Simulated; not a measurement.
# Ti2O6Th, LDA: a self-consistent calculation at fixed positions

Program: an electronic-structure code (development build), plane waves with its own PAW datasets. The cell matches entry 2310475 of the Crystallography Open Database, at 1.030 times its volume per atom.

## Input

Lengths are in Å, energies in eV and positions fractional. Keys for the starting density, mixing and convergence are left out.

```yaml
crystal:
  lattice:
    - [4.9602588, 1.93117793, 0.0]
    - [4.9602588, -1.93117793, 0.0]
    - [3.42796203, 0.0, -6.22515004]
  atoms:
    - { symbol: Ti, position: [0.822, 0.822, 0.6055] }
    - { symbol: Ti, position: [0.178, 0.178, 0.3945] }
    - { symbol: O, position: [0.298, 0.298, 0.589] }
    - { symbol: O, position: [0.702, 0.702, 0.411] }
    - { symbol: Th, position: [0.0, 0.0, 0.0] }
    - { symbol: O, position: [0.974, 0.974, 0.686] }
    - { symbol: O, position: [0.026, 0.026, 0.314] }
    - { symbol: O, position: [0.66, 0.66, 0.883] }
    - { symbol: O, position: [0.34, 0.34, 0.117] }
kpoints:
  mp_grid: { grid: [5, 5, 3], shift: [0.5, 0.5, 0.5] }
magnetization:
  spin_polarized: false
scf:
  occupations: { method: methfessel_paxton, width: 0.0245 }
  lower_state_search: "off"
hamiltonian:
  pseudopotentials: { kind: paw }
  xc: lda
basis:
  ecutwfc: 420
```

## Result

- Free energy: -21119.5924 eV per cell, -2346.6214 eV per atom (its zero depends on the PAW datasets)
- Energy extrapolated to zero smearing: -21119.5924 eV per cell
- Valence electrons: 72
- k-points at the start of the run: 24
- Spin: not polarised

Electrons near each atom are the smooth valence density's integral over a sphere (radii in Å: Ti 1.40, O 0.95, Th 1.40). The spheres may overlap, only waves up to 11 Å⁻¹ are summed, and the values aren't ionic charges.

| Atom | Electrons |
|---|---|
| Ti 1 | 12.04 |
| Ti 2 | 12.04 |
| O 3 | 5.68 |
| O 4 | 5.68 |
| Th 5 | 8.55 |
| O 6 | 5.71 |
| O 7 | 5.71 |
| O 8 | 5.72 |
| O 9 | 5.72 |

Long-wave Fourier components of the smooth valence density, as its integral over the cell times exp(-iG·r), in electrons:

| h k l | d, Å | Re | Im |
|---|---|---|---|
| 0 0 1 | 6.225 | -13.1 | 0.00 |
| 1 1 1 | 4.816 | 7.52 | 0.00 |
| 1 1 0 | 4.345 | -7.61 | 0.00 |
| 0 1 0 | 3.530 | 13.5 | 0.00 |
| 1 0 0 | 3.530 | 13.5 | 0.00 |
| 1 1 2 | 3.433 | 20.2 | 0.00 |
| 0 1 1 | 3.366 | -16.4 | 0.00 |
| 1 0 1 | 3.366 | -16.4 | 0.00 |
| 0 0 2 | 3.113 | 6.19 | 0.00 |
| 1 1 -1 | 2.956 | 17.5 | 0.00 |
| 0 1 -1 | 2.841 | 3.56 | 0.00 |
| 1 0 -1 | 2.841 | 3.56 | 0.00 |
| 0 1 2 | 2.601 | -4.60 | 0.00 |
| 1 0 2 | 2.601 | -4.60 | 0.00 |

This state isn't known to be the ground state.
